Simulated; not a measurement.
# P4Co2, a composed functional: a self-consistent calculation at fixed positions

Program: an electronic-structure code (development build), plane waves with its own PAW datasets. The cell is a known structure type with other elements put in, at an estimated volume. It was generated, and needn't be a real material.

## Input

Lengths are in Å, energies in eV and positions fractional. Keys for the starting density, mixing and convergence are left out.

```yaml
crystal:
  lattice:
    - [5.287461, 0.0, 0.0]
    - [0.0, 5.287461, 0.0]
    - [0.0, 0.0, 3.601673]
  atoms:
    - { symbol: P, position: [0.3046, 0.3046, 0.0] }
    - { symbol: P, position: [0.1954, 0.8046, 0.5] }
    - { symbol: P, position: [0.6954, 0.6954, 0.0] }
    - { symbol: P, position: [0.8046, 0.1954, 0.5] }
    - { symbol: Co, position: [0.0, 0.0, 0.0], spin: 3.0 }
    - { symbol: Co, position: [0.5, 0.5, 0.5], spin: 3.0 }
kpoints:
  mp_grid: { grid: [4, 4, 5], shift: [0, 0, 0] }
magnetization:
  spin_polarized: true
scf:
  occupations: { method: fermi_dirac, width: 0.0254 }
hamiltonian:
  pseudopotentials: { kind: paw }
  xc:
    exchange: pbe
    correlation: pbe
    exx: [{ coeff: 0.267, omega: 1.082 }, { coeff: 0.121 }]
basis:
  ecutwfc: 420
```

## Result

- Free energy: -13272.0514 eV per cell, -2212.0086 eV per atom (its zero depends on the PAW datasets)
- Energy extrapolated to zero smearing: -13272.0513 eV per cell
- Valence electrons: 54
- k-points at the start of the run: 18
- Spin: collinear
- Total spin moment of the cell: about 2.1 μB

Electrons near each atom are the smooth valence density's integral over a sphere (radii in Å: P 1.39, Co 1.39). The spheres may overlap, only waves up to 11 Å⁻¹ are summed, and the values aren't ionic charges. The spin moments are the program's own, from other spheres that don't overlap.

| Atom | Electrons | Spin moment, μB |
|---|---|---|
| P 1 | 4.35 | -0.02 |
| P 2 | 4.35 | -0.02 |
| P 3 | 4.35 | -0.02 |
| P 4 | 4.35 | -0.02 |
| Co 5 | 17.27 | 1.17 |
| Co 6 | 17.27 | 1.17 |

Long-wave Fourier components of the smooth valence density, as its integral over the cell times exp(-iG·r), in electrons:

| h k l | d, Å | Re | Im |
|---|---|---|---|
| 1 1 0 | 3.739 | 29.0 | 0.00 |
| 1 -1 0 | 3.739 | 29.0 | 0.00 |
| 0 1 1 | 2.977 | 22.9 | 0.00 |
| 0 1 -1 | 2.977 | 22.9 | 0.00 |
| 1 0 1 | 2.977 | 22.9 | 0.00 |
| 1 0 -1 | 2.977 | 22.9 | 0.00 |
| 0 2 0 | 2.644 | 19.7 | 0.00 |
| 2 0 0 | 2.644 | 19.7 | 0.00 |
| 1 1 1 | 2.594 | -3.95 | 0.00 |
| 1 1 -1 | 2.594 | -3.95 | 0.00 |
| 1 -1 1 | 2.594 | 3.95 | 0.00 |
| 1 -1 -1 | 2.594 | 3.95 | 0.00 |
| 1 2 0 | 2.365 | 1.94 | 0.00 |
| 1 -2 0 | 2.365 | -1.94 | 0.00 |

This state isn't known to be the ground state.
